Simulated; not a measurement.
# Se8Re4, BLYP: a self-consistent calculation at fixed positions

Program: an electronic-structure code (development build), plane waves with its own PAW datasets. The cell matches entry 1539529 of the Crystallography Open Database, at 1.034 times its volume per atom.

## Input

Lengths are in Å, energies in eV and positions fractional. Keys for the starting density, mixing and convergence are left out.

```yaml
crystal:
  lattice:
    - [6.80367511, 0.0, 0.0]
    - [-1.72143944, 6.45603757, 0.0]
    - [-0.21583605, -3.45991031, 5.84533309]
  atoms:
    - { symbol: Se, position: [0.7089, 0.4893, 0.1221] }
    - { symbol: Se, position: [0.2911, 0.5107, 0.8779] }
    - { symbol: Se, position: [0.2228, 0.4875, 0.36] }
    - { symbol: Se, position: [0.7772, 0.5125, 0.64] }
    - { symbol: Re, position: [0.4937, 0.3038, 0.302] }
    - { symbol: Re, position: [0.5063, 0.6962, 0.698] }
    - { symbol: Se, position: [0.222, 0.983, 0.362] }
    - { symbol: Se, position: [0.778, 0.017, 0.638] }
    - { symbol: Re, position: [0.4943, 0.7474, 0.3027] }
    - { symbol: Re, position: [0.5057, 0.2526, 0.6973] }
    - { symbol: Se, position: [0.7089, 0.9893, 0.1221] }
    - { symbol: Se, position: [0.2911, 0.0107, 0.8779] }
kpoints:
  mp_grid: { grid: [3, 3, 3], shift: [0.0, 0.5, 0.5] }
magnetization:
  spin_polarized: false
scf:
  occupations: { method: gaussian, width: 0.0819 }
  lower_state_search: "off"
hamiltonian:
  pseudopotentials: { kind: paw }
  xc: blyp
basis:
  ecutwfc: 420
```

## Result

- Free energy: -87414.4759 eV per cell, -7284.5397 eV per atom (its zero depends on the PAW datasets)
- Energy extrapolated to zero smearing: -87414.4759 eV per cell
- Valence electrons: 188
- k-points at the start of the run: 14
- Spin: not polarised

Electrons near each atom are the smooth valence density's integral over a sphere (radii in Å: Se 1.40, Re 1.40). The spheres may overlap, only waves up to 11 Å⁻¹ are summed, and the values aren't ionic charges.

| Atom | Electrons |
|---|---|
| Se 1 | 15.29 |
| Se 2 | 15.29 |
| Se 3 | 15.38 |
| Se 4 | 15.38 |
| Re 5 | 13.88 |
| Re 6 | 13.88 |
| Se 7 | 15.09 |
| Se 8 | 15.09 |
| Re 9 | 13.83 |
| Re 10 | 13.83 |
| Se 11 | 15.07 |
| Se 12 | 15.07 |

Long-wave Fourier components of the smooth valence density, as its integral over the cell times exp(-iG·r), in electrons:

| h k l | d, Å | Re | Im |
|---|---|---|---|
| 1 0 0 | 6.461 | -56.6 | 0.00 |
| 0 0 1 | 5.845 | -11.8 | 0.00 |
| 0 1 -1 | 5.745 | 0.74 | 0.00 |
| 0 1 0 | 5.556 | -8.61 | 0.00 |
| 1 -1 0 | 5.066 | 7.74 | 0.00 |
| 1 0 -1 | 4.798 | 5.17 | 0.00 |
| 1 -1 1 | 4.630 | -0.52 | 0.00 |
| 1 1 -1 | 4.021 | -2.51 | 0.00 |
| 1 0 1 | 3.983 | -6.86 | 0.00 |
| 1 1 0 | 3.682 | 7.69 | 0.00 |
| 0 1 -2 | 3.396 | 7.11 | 0.00 |
| 1 -1 -1 | 3.337 | -3.15 | 0.00 |
| 0 1 1 | 3.279 | 3.38 | 0.00 |
| 2 -1 0 | 3.271 | -6.45 | 0.00 |

This state isn't known to be the ground state.
